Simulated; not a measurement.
# Rh4Zn2, LDA: a self-consistent calculation at fixed positions

Program: an electronic-structure code (development build), plane waves with its own PAW datasets. The cell is a known structure type with other elements put in, at an estimated volume. It was generated, and needn't be a real material.

## Input

Lengths are in Å, energies in eV and positions fractional. Keys for the starting density, mixing and convergence are left out.

```yaml
crystal:
  lattice:
    - [-4.430891, 0.0, 0.0]
    - [0.0, 0.0, 4.550083]
    - [0.0, 4.01183, 2.275041]
  atoms:
    - { symbol: Rh, position: [0.5, 0.83, 0.34] }
    - { symbol: Rh, position: [0.5, 0.17, 0.66] }
    - { symbol: Rh, position: [0.0, 0.39, 0.34] }
    - { symbol: Rh, position: [0.0, 0.73, 0.66] }
    - { symbol: Zn, position: [0.0, 0.06, 0.0] }
    - { symbol: Zn, position: [0.5, 0.5, 0.0] }
kpoints:
  mp_grid: { grid: [4, 5, 5], shift: [0.0, 0.0, 0.5] }
magnetization:
  spin_polarized: false
scf:
  occupations: { method: fermi_dirac, width: 0.0158 }
  lower_state_search: "off"
hamiltonian:
  pseudopotentials: { kind: paw }
  xc: lda
basis:
  ecutwfc: 420
```

## Result

- Free energy: -31607.5078 eV per cell, -5267.9180 eV per atom (its zero depends on the PAW datasets)
- Energy extrapolated to zero smearing: -31607.5062 eV per cell
- Valence electrons: 92
- k-points at the start of the run: 27
- Spin: not polarised

Electrons near each atom are the smooth valence density's integral over a sphere (radii in Å: Rh 1.40, Zn 1.40). The spheres may overlap, only waves up to 11 Å⁻¹ are summed, and the values aren't ionic charges.

| Atom | Electrons |
|---|---|
| Rh 1 | 16.46 |
| Rh 2 | 16.46 |
| Rh 3 | 16.46 |
| Rh 4 | 16.46 |
| Zn 5 | 11.67 |
| Zn 6 | 11.67 |

Long-wave Fourier components of the smooth valence density, as its integral over the cell times exp(-iG·r), in electrons:

| h k l | d, Å | Re | Im |
|---|---|---|---|
| 0 0 1 | 4.012 | -8.49 | 0.00 |
| 0 1 0 | 3.958 | 0.20 | 1.02 |
| 0 1 1 | 3.958 | 0.20 | 1.02 |
| 1 1 0 | 2.952 | -3.47 | 0.66 |
| 1 -1 0 | 2.952 | -3.47 | -0.66 |
| 1 1 1 | 2.952 | -3.47 | 0.66 |
| 1 -1 -1 | 2.952 | -3.47 | -0.66 |
| 0 1 2 | 2.306 | -1.63 | -8.56 |
| 0 1 -1 | 2.306 | -1.63 | -8.56 |
| 0 2 1 | 2.275 | 39.7 | -15.7 |
| 2 0 0 | 2.215 | 44.5 | 0.00 |
| 1 1 2 | 2.045 | 39.0 | -7.43 |
| 1 -1 -2 | 2.045 | 39.0 | 7.43 |
| 1 1 -1 | 2.045 | 39.0 | -7.43 |

This state isn't known to be the ground state.
